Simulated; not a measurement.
# Hg2Sm2Cs2Se6, a composed functional: a self-consistent calculation at fixed positions

Program: an electronic-structure code (development build), plane waves with its own PAW datasets. The cell is a slab in vacuum. It was generated, and needn't be a real material.

## Input

Lengths are in Å, energies in eV and positions fractional. Keys for the starting density, mixing and convergence are left out.

```yaml
crystal:
  lattice:
    - [4.32754, 0.0, 0.0]
    - [-0.084362, -11.163021, 0.0]
    - [0.0, 0.0, 17.398118]
  atoms:
    - { symbol: Hg, position: [0.819261, 0.772907, 0.336543] }
    - { symbol: Hg, position: [0.805449, 0.273559, 0.251682] }
    - { symbol: Sm, position: [0.322142, 0.020509, 0.293957] }
    - { symbol: Sm, position: [0.310597, 0.522606, 0.293456] }
    - { symbol: Cs, position: [0.818329, 0.757208, 0.069127] }
    - { symbol: Cs, position: [0.317965, 0.256514, 0.059243] }
    - { symbol: Se, position: [0.827332, 0.998573, 0.408847] }
    - { symbol: Se, position: [0.828141, 0.471472, 0.18053] }
    - { symbol: Se, position: [0.806173, 0.061713, 0.182384] }
    - { symbol: Se, position: [0.8239, 0.577759, 0.40782] }
    - { symbol: Se, position: [0.332999, 0.77013, 0.238251] }
    - { symbol: Se, position: [0.317512, 0.278174, 0.348429] }
kpoints:
  mp_grid: { grid: [4, 2, 1], shift: [0.5, 0.5, 0.0] }
magnetization:
  spin_polarized: false
scf:
  occupations: { method: fermi_dirac }
  lower_state_search: "off"
hamiltonian:
  pseudopotentials: { kind: paw }
  xc: { exchange: b88, correlation: lda }
basis:
  ecutwfc: 420
```

## Result

- Free energy: -89218.0994 eV per cell, -7434.8416 eV per atom (its zero depends on the PAW datasets)
- Energy extrapolated to zero smearing: -89217.6702 eV per cell
- Valence electrons: 186
- k-points at the start of the run: 4
- Spin: not polarised

Electrons near each atom are the smooth valence density's integral over a sphere (radii in Å: Hg 1.40, Sm 1.40, Cs 1.40, Se 1.40). The spheres may overlap, only waves up to 11 Å⁻¹ are summed, and the values aren't ionic charges.

| Atom | Electrons |
|---|---|
| Hg 1 | 18.63 |
| Hg 2 | 18.68 |
| Sm 3 | 13.65 |
| Sm 4 | 13.65 |
| Cs 5 | 6.69 |
| Cs 6 | 6.69 |
| Se 7 | 14.93 |
| Se 8 | 15.13 |
| Se 9 | 15.09 |
| Se 10 | 15.03 |
| Se 11 | 15.11 |
| Se 12 | 15.01 |

Long-wave Fourier components of the smooth valence density, as its integral over the cell times exp(-iG·r), in electrons:

| h k l | d, Å | Re | Im |
|---|---|---|---|
| 0 0 1 | 17.398 | -24.8 | -148 |
| 0 1 0 | 11.163 | 0.14 | -0.87 |
| 0 1 1 | 9.395 | -4.75 | -9.07 |
| 0 1 -1 | 9.395 | 1.15 | -10.1 |
| 0 0 2 | 8.699 | -69.3 | 37.6 |
| 0 1 2 | 6.862 | -10.1 | 9.14 |
| 0 1 -2 | 6.862 | 13.4 | 5.30 |
| 0 0 3 | 5.799 | 28.4 | 11.4 |
| 0 2 0 | 5.582 | -1.75 | -3.98 |
| 0 2 1 | 5.315 | -11.3 | 7.84 |
| 0 2 -1 | 5.315 | -10.7 | 2.64 |
| 0 1 3 | 5.146 | 9.68 | 5.66 |
| 0 1 -3 | 5.146 | -8.61 | 9.14 |
| 0 2 2 | 4.698 | 9.32 | -8.99 |

This state isn't known to be the ground state.
